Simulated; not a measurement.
# YbMg, r2SCAN with spin-orbit coupling: a self-consistent calculation at fixed positions

Program: an electronic-structure code (development build), plane waves with its own PAW datasets. The cell is a known structure type with other elements put in, then strained and with its atoms displaced. It was generated, and needn't be a real material.

## Input

Lengths are in Å, energies in eV and positions fractional. Keys for the starting density, mixing and convergence are left out.

```yaml
crystal:
  lattice:
    - [3.670811, 0.083833, 0.072794]
    - [0.083833, 3.692568, 0.081381]
    - [0.072794, 0.081381, 3.836146]
  atoms:
    - { symbol: Yb, position: [0.987382, 0.995641, 0.99193] }
    - { symbol: Mg, position: [0.469949, 0.509954, 0.51215] }
kpoints:
  mp_grid: { grid: [5, 5, 5], shift: [0.0, 0.0, 0.0] }
magnetization:
  noncollinear: true
  spin_orbit: true
scf:
  occupations: { method: fermi_dirac }
hamiltonian:
  pseudopotentials: { kind: paw_fr }
  xc: r2scan
basis:
  ecutwfc: 500
```

## Result

- Free energy: -15708.4539 eV per cell, -7854.2269 eV per atom (its zero depends on the PAW datasets)
- Energy extrapolated to zero smearing: -15708.3814 eV per cell
- Valence electrons: 34
- k-points at the start of the run: 63
- Spin: spinor wavefunctions, with every site's spin moment under 0.01 μB

Electrons near each atom are the smooth valence density's integral over a sphere (radii in Å: Yb 1.40, Mg 1.40). The spheres may overlap, only waves up to 11 Å⁻¹ are summed, and the values aren't ionic charges.

| Atom | Electrons |
|---|---|
| Yb 1 | 22.00 |
| Mg 2 | 8.99 |

Long-wave Fourier components of the smooth valence density, as its integral over the cell times exp(-iG·r), in electrons:

| h k l | d, Å | Re | Im |
|---|---|---|---|
| 0 0 1 | 3.831 | 10.7 | 1.55 |
| 0 1 0 | 3.687 | 10.5 | 0.99 |
| 1 0 0 | 3.666 | 10.5 | -0.02 |
| 0 1 1 | 2.714 | 22.0 | 0.26 |
| 1 0 1 | 2.700 | 21.9 | 2.74 |
| 1 1 0 | 2.659 | 21.7 | 2.46 |
| 0 1 -1 | 2.603 | 21.6 | -0.26 |
| 1 0 -1 | 2.601 | 21.3 | 2.16 |
| 1 -1 0 | 2.544 | 21.1 | 2.39 |
| 1 1 1 | 2.246 | 7.16 | 1.80 |
| 1 1 -1 | 2.128 | 6.94 | -0.48 |
| 1 -1 -1 | 2.122 | 7.13 | -1.89 |
| 1 -1 1 | 2.116 | 6.81 | 0.27 |
| 0 0 2 | 1.916 | 16.9 | 0.30 |

This state isn't known to be the ground state.
